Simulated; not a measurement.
# Ru2Ge2Ho, r2SCAN: a self-consistent calculation at fixed positions

Program: an electronic-structure code (development build), plane waves with its own PAW datasets. The cell is a known structure type with other elements put in, at an estimated volume. It was generated, and needn't be a real material.

## Input

Lengths are in Å, energies in eV and positions fractional. Keys for the starting density, mixing and convergence are left out.

```yaml
crystal:
  lattice:
    - [0.0, 4.235088, 0.0]
    - [4.235088, 0.0, 0.0]
    - [2.117544, 2.117544, -4.857559]
  atoms:
    - { symbol: Ru, position: [0.75, 0.25, 0.5] }
    - { symbol: Ru, position: [0.25, 0.75, 0.5] }
    - { symbol: Ge, position: [0.369, 0.369, 0.262] }
    - { symbol: Ge, position: [0.631, 0.631, 0.738] }
    - { symbol: Ho, position: [0.0, 0.0, 0.0] }
kpoints:
  mp_grid: { grid: [5, 5, 4], shift: [0.5, 0.5, 0.5] }
magnetization:
  spin_polarized: false
scf:
  occupations: { method: fermi_dirac }
  lower_state_search: standard
hamiltonian:
  pseudopotentials: { kind: paw }
  xc: r2scan
basis:
  ecutwfc: 500
```

## Result

- Free energy: -31718.4732 eV per cell, -6343.6946 eV per atom (its zero depends on the PAW datasets)
- Energy extrapolated to zero smearing: -31718.2588 eV per cell
- Valence electrons: 81
- k-points at the start of the run: 50 (the crystal's symmetry wasn't imposed)
- Spin: not polarised

Electrons near each atom are the smooth valence density's integral over a sphere (radii in Å: Ru 1.40, Ge 1.40, Ho 1.40). The spheres may overlap, only waves up to 11 Å⁻¹ are summed, and the values aren't ionic charges.

| Atom | Electrons |
|---|---|
| Ru 1 | 15.47 |
| Ru 2 | 15.47 |
| Ge 3 | 13.61 |
| Ge 4 | 13.61 |
| Ho 5 | 18.86 |

Long-wave Fourier components of the smooth valence density, as its integral over the cell times exp(-iG·r), in electrons:

| h k l | d, Å | Re | Im |
|---|---|---|---|
| 0 0 1 | 4.858 | -10.8 | 0.00 |
| 0 1 0 | 3.882 | 0.74 | 0.00 |
| 0 1 1 | 3.882 | 0.74 | 0.00 |
| 1 0 0 | 3.882 | 0.75 | 0.00 |
| 1 0 1 | 3.882 | 0.75 | 0.00 |
| 1 1 1 | 2.995 | 13.5 | 0.00 |
| 1 -1 0 | 2.995 | 13.5 | 0.00 |
| 0 1 2 | 2.572 | 25.8 | 0.00 |
| 0 1 -1 | 2.572 | 25.8 | 0.00 |
| 1 0 2 | 2.572 | 25.8 | 0.00 |
| 1 0 -1 | 2.572 | 25.8 | 0.00 |
| 1 1 0 | 2.549 | 27.0 | 0.00 |
| 1 1 2 | 2.549 | 27.0 | 0.00 |
| 1 -1 1 | 2.549 | 27.0 | 0.00 |

This state isn't known to be the ground state.
